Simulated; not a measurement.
# Cu4Sm4O8, r2SCAN: a self-consistent calculation at fixed positions

Program: an electronic-structure code (development build), plane waves with its own PAW datasets. The cell is a slab in vacuum. It was generated, and needn't be a real material.

## Input

Lengths are in Å, energies in eV and positions fractional. Keys for the starting density, mixing and convergence are left out.

```yaml
crystal:
  lattice:
    - [3.658725, 0.0, 0.0]
    - [-1.833732, 5.781503, 0.0]
    - [0.0, 0.0, 28.24835356]
  atoms:
    - { symbol: Cu, position: [0.2953, 0.883299, 0.34621234] }
    - { symbol: Cu, position: [0.697639, 0.810363, 0.47531064] }
    - { symbol: Cu, position: [0.180251, 0.75393, 0.59274076] }
    - { symbol: Cu, position: [0.703832, 0.629177, 0.69386462] }
    - { symbol: Sm, position: [0.603534, 0.535307, 0.30090249] }
    - { symbol: Sm, position: [0.984028, 0.37222, 0.4205548] }
    - { symbol: Sm, position: [0.5211, 0.311674, 0.53391262] }
    - { symbol: Sm, position: [0.904702, 0.173595, 0.63687892] }
    - { symbol: O, position: [0.467529, 0.242717, 0.37948878] }
    - { symbol: O, position: [0.912013, 0.161775, 0.48913955] }
    - { symbol: O, position: [0.412106, 0.051093, 0.6004288] }
    - { symbol: O, position: [0.785162, 0.964289, 0.69909751] }
    - { symbol: O, position: [0.162023, 0.603853, 0.35111753] }
    - { symbol: O, position: [0.588905, 0.52071, 0.46427652] }
    - { symbol: O, position: [0.070762, 0.43072, 0.57242621] }
    - { symbol: O, position: [0.472632, 0.280937, 0.68652049] }
kpoints:
  mp_grid: { grid: [5, 3, 1], shift: [0.0, 0.0, 0.0] }
magnetization:
  spin_polarized: false
scf:
  occupations: { method: fermi_dirac }
hamiltonian:
  pseudopotentials: { kind: paw }
  xc: r2scan
efield:
  axis: 3
  dipole_correction: true
  amplitude: -0.274
basis:
  ecutwfc: 500
```

## Result

- Free energy: -64092.6583 eV per cell, -4005.7911 eV per atom (its zero depends on the PAW datasets)
- Energy extrapolated to zero smearing: -64092.2470 eV per cell
- Valence electrons: 188
- k-points at the start of the run: 8
- Spin: not polarised

Electrons near each atom are the smooth valence density's integral over a sphere (radii in Å: Cu 1.40, Sm 1.40, O 0.95). The spheres may overlap, only waves up to 11 Å⁻¹ are summed, and the values aren't ionic charges.

| Atom | Electrons |
|---|---|
| Cu 1 | 19.23 |
| Cu 2 | 18.96 |
| Cu 3 | 18.92 |
| Cu 4 | 18.30 |
| Sm 5 | 13.72 |
| Sm 6 | 13.78 |
| Sm 7 | 13.81 |
| Sm 8 | 13.97 |
| O 9 | 5.63 |
| O 10 | 5.68 |
| O 11 | 5.84 |
| O 12 | 5.50 |
| O 13 | 5.87 |
| O 14 | 5.81 |
| O 15 | 5.74 |
| O 16 | 5.51 |

Long-wave Fourier components of the smooth valence density, as its integral over the cell times exp(-iG·r), in electrons:

| h k l | d, Å | Re | Im |
|---|---|---|---|
| 0 0 1 | 28.248 | -131 | 9.21 |
| 0 0 2 | 14.124 | 18.4 | -8.61 |
| 0 0 3 | 9.416 | 42.2 | 1.05 |
| 0 0 4 | 7.062 | -20.2 | 2.08 |
| 0 1 0 | 5.782 | -14.7 | 12.9 |
| 0 1 1 | 5.664 | 11.6 | 3.22 |
| 0 1 -1 | 5.664 | 1.82 | -10.2 |
| 0 0 5 | 5.650 | -22.9 | 1.70 |
| 0 1 2 | 5.351 | -1.19 | -19.0 |
| 0 1 -2 | 5.351 | 10.2 | -5.33 |
| 0 1 3 | 4.927 | -0.39 | 16.6 |
| 0 1 -3 | 4.927 | -0.80 | 9.33 |
| 0 0 6 | 4.708 | 25.0 | 0.51 |
| 0 1 4 | 4.474 | -5.05 | -0.24 |

This state isn't known to be the ground state.
